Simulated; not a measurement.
# ScMn4Al8, PBE: a self-consistent calculation at fixed positions

Program: an electronic-structure code (development build), plane waves with its own PAW datasets. The cell is strained, with displaced atoms. It was generated, and needn't be a real material.

## Input

Lengths are in Å, energies in eV and positions fractional. Keys for the starting density, mixing and convergence are left out.

```yaml
crystal:
  lattice:
    - [-0.166046, 0.020027, 4.857877]
    - [4.338158, -4.549809, 2.267718]
    - [4.458129, 4.503733, -2.555456]
  atoms:
    - { symbol: Sc, position: [0.020697, 0.036679, 0.016672] }
    - { symbol: Mn, position: [0.520573, 0.021813, 0.528026] }
    - { symbol: Mn, position: [0.512705, 0.542518, 0.993821] }
    - { symbol: Mn, position: [0.008836, 0.987575, 0.505147] }
    - { symbol: Mn, position: [0.991615, 0.515018, 0.000592] }
    - { symbol: Al, position: [0.534191, 0.725785, 0.777625] }
    - { symbol: Al, position: [0.22218, 0.231953, 0.771486] }
    - { symbol: Al, position: [0.500046, 0.214726, 0.229215] }
    - { symbol: Al, position: [0.693375, 0.749108, 0.264607] }
    - { symbol: Al, position: [0.971613, 0.31574, 0.311158] }
    - { symbol: Al, position: [0.290893, 0.702333, 0.324941] }
    - { symbol: Al, position: [0.990612, 0.678084, 0.651761] }
    - { symbol: Al, position: [0.625936, 0.379172, 0.665644] }
kpoints:
  mp_grid: { grid: [4, 3, 3], shift: [0.5, 0.0, 0.5] }
magnetization:
  spin_polarized: false
scf:
  occupations: { method: fermi_dirac }
  lower_state_search: "off"
hamiltonian:
  pseudopotentials: { kind: paw }
  xc: pbe
basis:
  ecutwfc: 420
```

## Result

- Free energy: -22030.6856 eV per cell, -1694.6681 eV per atom (its zero depends on the PAW datasets)
- Energy extrapolated to zero smearing: -22030.5123 eV per cell
- Valence electrons: 95
- k-points at the start of the run: 18
- Spin: not polarised

Electrons near each atom are the smooth valence density's integral over a sphere (radii in Å: Sc 1.40, Mn 1.40, Al 1.40). The spheres may overlap, only waves up to 11 Å⁻¹ are summed, and the values aren't ionic charges.

| Atom | Electrons |
|---|---|
| Sc 1 | 9.54 |
| Mn 2 | 14.83 |
| Mn 3 | 15.18 |
| Mn 4 | 14.95 |
| Mn 5 | 14.98 |
| Al 6 | 2.87 |
| Al 7 | 2.35 |
| Al 8 | 2.34 |
| Al 9 | 2.74 |
| Al 10 | 2.34 |
| Al 11 | 2.44 |
| Al 12 | 2.38 |
| Al 13 | 2.43 |

Long-wave Fourier components of the smooth valence density, as its integral over the cell times exp(-iG·r), in electrons:

| h k l | d, Å | Re | Im |
|---|---|---|---|
| 0 1 0 | 6.341 | 6.02 | 2.58 |
| 0 0 1 | 6.279 | 6.33 | 2.03 |
| 0 1 -1 | 4.537 | -40.3 | 2.30 |
| 0 1 1 | 4.391 | -40.3 | 3.12 |
| 1 0 -1 | 4.371 | 6.72 | 2.48 |
| 1 0 0 | 4.290 | 6.57 | 1.74 |
| 1 1 -1 | 4.264 | 5.51 | -8.33 |
| 1 1 0 | 4.130 | 6.02 | -4.06 |
| 1 -1 -1 | 3.171 | 6.09 | 3.71 |
| 0 2 0 | 3.171 | 42.8 | -12.2 |
| 1 -1 0 | 3.166 | 6.72 | -0.56 |
| 1 0 -2 | 3.145 | 7.08 | 0.49 |
| 0 0 2 | 3.139 | 44.7 | -4.82 |
| 1 1 -2 | 3.129 | 4.95 | -4.29 |

This state isn't known to be the ground state.
